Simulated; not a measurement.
# O8La4AuLi, PBE: a self-consistent calculation at fixed positions

Program: an electronic-structure code (development build), plane waves with its own PAW datasets. The cell is a slab in vacuum. It was generated, and needn't be a real material.

## Input

Lengths are in Å, energies in eV and positions fractional. Keys for the starting density, mixing and convergence are left out.

```yaml
crystal:
  lattice:
    - [9.197489, 0.0, 0.0]
    - [-1.919839, -5.413985, 0.0]
    - [0.0, 0.0, 20.3150742]
  atoms:
    - { symbol: O, position: [0.824074, 0.693464, 0.47645398] }
    - { symbol: O, position: [0.580096, 0.063266, 0.577398] }
    - { symbol: O, position: [0.829249, 0.174182, 0.4697832] }
    - { symbol: O, position: [0.593275, 0.56973, 0.57600492] }
    - { symbol: La, position: [0.869123, 0.980674, 0.58159149] }
    - { symbol: La, position: [0.556249, 0.786781, 0.46174289] }
    - { symbol: La, position: [0.314642, 0.183049, 0.56569561] }
    - { symbol: La, position: [0.118228, 0.567692, 0.48173454] }
    - { symbol: Au, position: [0.961629, 0.981725, 0.41840851] }
    - { symbol: O, position: [0.085775, 0.819694, 0.57723037] }
    - { symbol: O, position: [0.332824, 0.420765, 0.4735266] }
    - { symbol: O, position: [0.335841, 0.935464, 0.47256579] }
    - { symbol: O, position: [0.090938, 0.321411, 0.57712053] }
    - { symbol: Li, position: [0.713259, 0.376458, 0.52273429] }
kpoints:
  mp_grid: { grid: [2, 4, 1], shift: [0.0, 0.0, 0.0] }
magnetization:
  spin_polarized: false
scf:
  occupations: { method: fermi_dirac, width: 0.0119 }
  lower_state_search: "off"
hamiltonian:
  pseudopotentials: { kind: paw }
  xc: pbe
efield:
  axis: 3
  dipole_correction: true
basis:
  ecutwfc: 420
```

## Result

- Free energy: -42901.8731 eV per cell, -3064.4195 eV per atom (its zero depends on the PAW datasets)
- Energy extrapolated to zero smearing: -42901.8684 eV per cell
- Valence electrons: 114
- k-points at the start of the run: 6
- Spin: not polarised

Electrons near each atom are the smooth valence density's integral over a sphere (radii in Å: O 0.95, La 1.40, Au 1.40, Li 1.40). The spheres may overlap, only waves up to 11 Å⁻¹ are summed, and the values aren't ionic charges.

| Atom | Electrons |
|---|---|
| O 1 | 5.54 |
| O 2 | 5.40 |
| O 3 | 5.52 |
| O 4 | 5.41 |
| La 5 | 8.16 |
| La 6 | 8.12 |
| La 7 | 8.23 |
| La 8 | 8.23 |
| Au 9 | 17.75 |
| O 10 | 5.55 |
| O 11 | 5.62 |
| O 12 | 5.58 |
| O 13 | 5.61 |
| Li 14 | 3.08 |

Long-wave Fourier components of the smooth valence density, as the integral over the cell of the density times exp(-iG·r), in electrons:

| h k l | d, Å | Re | Im |
|---|---|---|---|
| 0 0 1 | 20.315 | -104 | 4.15 |
| 0 0 2 | 10.158 | 78.2 | -5.97 |
| 1 0 0 | 8.669 | 16.9 | 1.96 |
| 1 0 1 | 7.973 | -12.2 | -6.88 |
| 1 0 -1 | 7.973 | -16.1 | 4.35 |
| 0 0 3 | 6.772 | -43.9 | 4.12 |
| 1 0 2 | 6.594 | 3.80 | 8.96 |
| 1 0 -2 | 6.594 | 10.6 | -9.96 |
| 1 -1 0 | 5.490 | 20.4 | 9.03 |
| 0 1 0 | 5.414 | 20.6 | 4.69 |
| 1 0 3 | 5.337 | 5.45 | -7.89 |
| 1 0 -3 | 5.337 | -2.63 | 13.0 |
| 1 -1 1 | 5.300 | -13.7 | -10.9 |
| 1 -1 -1 | 5.300 | -20.4 | -5.61 |

This state isn't known to be the ground state.
